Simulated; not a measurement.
# O2Sb4Ba4Mn4, r2SCAN +U: a self-consistent calculation at fixed positions

Program: an electronic-structure code (development build), plane waves with its own PAW datasets. The cell is strained, with displaced atoms. It was generated, and needn't be a real material.

## Input

Lengths are in Å, energies in eV and positions fractional. Keys for the starting density, mixing and convergence are left out.

```yaml
crystal:
  lattice:
    - [4.679841, 0.010144, -0.027305]
    - [-2.331135, 4.074516, 0.040373]
    - [-0.116179, 0.131276, 20.094712]
  atoms:
    - { symbol: O, position: [0.359233, 0.67585, 0.757115] }
    - { symbol: O, position: [0.640288, 0.332004, 0.246671] }
    - { symbol: Sb, position: [0.390365, 0.713526, 0.389374] }
    - { symbol: Sb, position: [0.639295, 0.354527, 0.900142] }
    - { symbol: Sb, position: [0.302379, 0.670688, 0.117251] }
    - { symbol: Sb, position: [0.73216, 0.42444, 0.613129] }
    - { symbol: Ba, position: [0.990429, 2.8e-05, 0.255026] }
    - { symbol: Ba, position: [0.061676, 0.066994, 0.754212] }
    - { symbol: Ba, position: [0.043298, 0.058887, 0.004003] }
    - { symbol: Ba, position: [0.03155, 0.03527, 0.500931] }
    - { symbol: Mn, position: [0.333128, 0.6277, 0.645055] }
    - { symbol: Mn, position: [0.710139, 0.349505, 0.152527] }
    - { symbol: Mn, position: [0.344888, 0.730148, 0.852739] }
    - { symbol: Mn, position: [0.721452, 0.370718, 0.347917] }
kpoints:
  mp_grid: { grid: [5, 5, 1], shift: [0.0, 0.0, 0.0] }
magnetization:
  spin_polarized: false
scf:
  occupations: { method: gaussian, width: 0.0686 }
  lower_state_search: "off"
hamiltonian:
  pseudopotentials: { kind: paw }
  xc: r2scan
  hubbard:
    projectors: all-electron-ortho-atomic
    sites: [{ species: Mn, l: d, u_eff: 2.85 }]
basis:
  ecutwfc: 500
```

## Result

- Free energy: -66599.7468 eV per cell, -4757.1248 eV per atom (its zero depends on the PAW datasets)
- Energy extrapolated to zero smearing: -66599.7374 eV per cell
- Valence electrons: 172
- k-points at the start of the run: 13
- Spin: not polarised

Electrons near each atom are the smooth valence density's integral over a sphere (radii in Å: O 0.95, Sb 1.40, Ba 1.40, Mn 1.40). The spheres may overlap, only waves up to 11 Å⁻¹ are summed, and the values aren't ionic charges.

| Atom | Electrons |
|---|---|
| O 1 | 5.65 |
| O 2 | 5.68 |
| Sb 3 | 13.22 |
| Sb 4 | 13.20 |
| Sb 5 | 13.25 |
| Sb 6 | 13.28 |
| Ba 7 | 7.40 |
| Ba 8 | 7.40 |
| Ba 9 | 7.37 |
| Ba 10 | 7.36 |
| Mn 11 | 14.20 |
| Mn 12 | 14.41 |
| Mn 13 | 14.27 |
| Mn 14 | 14.20 |

Eigenvalues of the Hubbard occupation matrices (for one spin):

- Mn 11 3d: 0.07 0.10 0.82 0.94 0.97
- Mn 12 3d: 0.13 0.18 0.62 0.96 0.97
- Mn 13 3d: 0.12 0.13 0.68 0.96 0.97
- Mn 14 3d: 0.09 0.10 0.80 0.95 0.96

Long-wave Fourier components of the smooth valence density, as its integral over the cell times exp(-iG·r), in electrons:

| h k l | d, Å | Re | Im |
|---|---|---|---|
| 0 0 1 | 20.092 | 0.50 | -1.95 |
| 0 0 2 | 10.046 | -18.6 | -0.03 |
| 0 0 3 | 6.697 | 0.41 | 4.27 |
| 0 0 4 | 5.023 | -50.6 | 2.24 |
| 0 1 0 | 4.079 | -34.4 | 3.72 |
| 1 0 0 | 4.067 | -24.6 | 0.87 |
| 1 -1 0 | 4.051 | -28.8 | -1.60 |
| 0 0 5 | 4.019 | 2.49 | 4.48 |
| 0 1 1 | 4.008 | -12.1 | -4.52 |
| 1 0 -1 | 3.989 | -24.0 | -0.69 |
| 0 1 -1 | 3.987 | 21.2 | -2.91 |
| 1 -1 -1 | 3.984 | 10.9 | -10.1 |
| 1 0 1 | 3.983 | 19.9 | -7.50 |
| 1 -1 1 | 3.959 | -20.2 | 1.98 |

A later search on this cell and these settings reached a state 1.1 meV per atom lower, so the state above isn't the ground state.
